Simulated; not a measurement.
# Ce2MnN3, PBE with spin-orbit coupling: a self-consistent calculation at fixed positions

Program: an electronic-structure code (development build), plane waves with its own PAW datasets. The cell is strained, with displaced atoms. It was generated, and needn't be a real material.

## Input

Lengths are in Å, energies in eV and positions fractional. Keys for the starting density, mixing and convergence are left out.

```yaml
crystal:
  lattice:
    - [-0.004635, 3.495786, 0.003258]
    - [3.802397, -0.005046, -0.015556]
    - [1.924726, 1.739477, -6.367237]
  atoms:
    - { symbol: Ce, position: [0.352635, 0.365895, 0.287498], spin: 1, spin_axis: [0.27994, 0.253, -0.92608] }
    - { symbol: Ce, position: [0.632311, 0.628429, 0.725681], spin: 1, spin_axis: [0.27994, 0.253, -0.92608] }
    - { symbol: Mn, position: [0.015936, 0.008685, 0.998264], spin: 4.5, spin_axis: [0.27994, 0.253, -0.92608] }
    - { symbol: "N", position: [0.980328, 0.516102, 0.017278] }
    - { symbol: "N", position: [0.194578, 0.145097, 0.661853] }
    - { symbol: "N", position: [0.866293, 0.802605, 0.34044] }
kpoints:
  mp_grid: { grid: [5, 5, 3], shift: [0.5, 0.5, 0.0] }
magnetization:
  noncollinear: true
  spin_orbit: true
scf:
  occupations: { method: fermi_dirac }
hamiltonian:
  pseudopotentials: { kind: paw_fr }
  xc: pbe
basis:
  ecutwfc: 420
```

## Result

- Free energy: -18221.0383 eV per cell, -3036.8397 eV per atom (its zero depends on the PAW datasets)
- Energy extrapolated to zero smearing: -18220.9293 eV per cell
- Valence electrons: 54
- k-points at the start of the run: 75
- Spin: spinor wavefunctions
- Total spin moment of the cell: about (2.2, -0.1, 0.1) μB

Electrons near each atom are the smooth valence density's integral over a sphere (radii in Å: Ce 1.40, Mn 1.40, N 1.02). The spheres may overlap, only waves up to 11 Å⁻¹ are summed, and the values aren't ionic charges. The spin moments are the program's own, under a smooth weight round each atom that overlaps its neighbours', so an atom can show some of a neighbour's spin and they needn't add up to the total.

| Atom | Electrons | Spin moment (x, y, z), μB |
|---|---|---|
| Ce 1 | 9.45 | -0.03, 0.00, 0.00 |
| Ce 2 | 9.40 | -0.19, 0.01, 0.00 |
| Mn 3 | 15.10 | 2.25, -0.14, 0.10 |
| N 4 | 5.00 | 0.28, -0.02, 0.01 |
| N 5 | 4.76 | 0.06, 0.00, 0.00 |
| N 6 | 4.75 | 0.05, 0.00, 0.00 |

Long-wave Fourier components of the smooth valence density, as its integral over the cell times exp(-iG·r), in electrons:

| h k l | d, Å | Re | Im |
|---|---|---|---|
| 0 0 1 | 6.361 | 9.64 | -0.18 |
| 0 1 1 | 3.651 | 4.34 | 1.10 |
| 0 1 0 | 3.635 | 3.05 | 0.23 |
| 1 0 0 | 3.372 | 11.4 | -1.72 |
| 1 0 1 | 3.369 | 11.1 | -1.65 |
| 0 0 2 | 3.180 | 1.89 | 0.29 |
| 0 1 2 | 2.842 | 7.87 | -0.77 |
| 0 1 -1 | 2.820 | 7.16 | -1.41 |
| 1 0 -1 | 2.700 | 13.0 | 1.40 |
| 1 0 2 | 2.695 | 13.2 | 0.01 |
| 1 -1 0 | 2.577 | 18.7 | -3.00 |
| 1 1 1 | 2.570 | 18.8 | -1.12 |
| 1 -1 -1 | 2.394 | 2.25 | -0.59 |
| 1 1 2 | 2.386 | 1.57 | -0.47 |

This state isn't known to be the ground state. An open f shell has many self-consistent states, and a run often ends in a higher one.
